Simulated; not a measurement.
# YH6, a composed functional: a self-consistent calculation at fixed positions

Program: an electronic-structure code (development build), plane waves with its own PAW datasets. The system is an isolated atom, molecule or cluster in a periodic box.

## Input

Lengths are in Å, energies in eV and positions fractional. Keys for the starting density, mixing and convergence are left out.

```yaml
crystal:
  lattice:
    - [14.252048, 0.0, 0.0]
    - [0.0, 14.043116, 0.0]
    - [0.0, 0.0, 13.978286]
  atoms:
    - { symbol: "Y", position: [0.4938099, 0.50263875, 0.497210133] }
    - { symbol: H, position: [0.461450884, 0.562397894, 0.359249938] }
    - { symbol: H, position: [0.503350845, 0.357591468, 0.436116679] }
    - { symbol: H, position: [0.538587392, 0.435607077, 0.640750062] }
    - { symbol: H, position: [0.493221088, 0.642408532, 0.561751004] }
    - { symbol: H, position: [0.352349253, 0.478958491, 0.530928927] }
    - { symbol: H, position: [0.647650747, 0.518780435, 0.462177937] }
kpoints:
  mp_grid: { grid: [1, 1, 1], shift: [0.0, 0.0, 0.0] }
magnetization:
  spin_polarized: false
scf:
  occupations: { method: fermi_dirac }
  lower_state_search: "off"
hamiltonian:
  pseudopotentials: { kind: paw }
  xc:
    exchange: { pbe: { weight: 1.0, kappa: 0.695, mu: 0.2397 } }
    correlation: pbe
basis:
  ecutwfc: 420
```

## Result

- Free energy: -3944.7739 eV per cell, -563.5391 eV per atom (its zero depends on the PAW datasets)
- Energy extrapolated to zero smearing: -3944.5663 eV per cell
- Valence electrons: 17
- k-points at the start of the run: 1
- Spin: not polarised

Electrons near each atom are the smooth valence density's integral over a sphere (radii in Å: Y 1.40, H 0.66). The spheres may overlap, only waves up to 11 Å⁻¹ are summed, and the values aren't ionic charges.

| Atom | Electrons |
|---|---|
| Y 1 | 8.78 |
| H 2 | 0.55 |
| H 3 | 0.54 |
| H 4 | 0.52 |
| H 5 | 0.55 |
| H 6 | 0.57 |
| H 7 | 0.53 |

Long-wave Fourier components of the smooth valence density, as its integral over the cell times exp(-iG·r), in electrons:

| h k l | d, Å | Re | Im |
|---|---|---|---|
| 1 0 0 | 14.252 | -15.5 | -0.43 |
| 0 1 0 | 14.043 | -15.4 | 0.15 |
| 0 0 1 | 13.978 | -15.4 | -0.24 |
| 1 1 0 | 10.003 | 14.1 | 0.26 |
| 1 -1 0 | 10.003 | 14.0 | 0.56 |
| 1 0 1 | 9.979 | 14.0 | 0.64 |
| 1 0 -1 | 9.979 | 14.0 | 0.20 |
| 0 1 1 | 9.907 | 14.1 | 0.09 |
| 0 1 -1 | 9.907 | 14.0 | -0.38 |
| 1 1 1 | 8.135 | -12.8 | -0.45 |
| 1 1 -1 | 8.135 | -12.7 | -0.05 |
| 1 -1 1 | 8.135 | -12.8 | -0.76 |
| 1 -1 -1 | 8.135 | -12.8 | -0.33 |
| 2 0 0 | 7.126 | 12.1 | 0.76 |

This state isn't known to be the ground state.
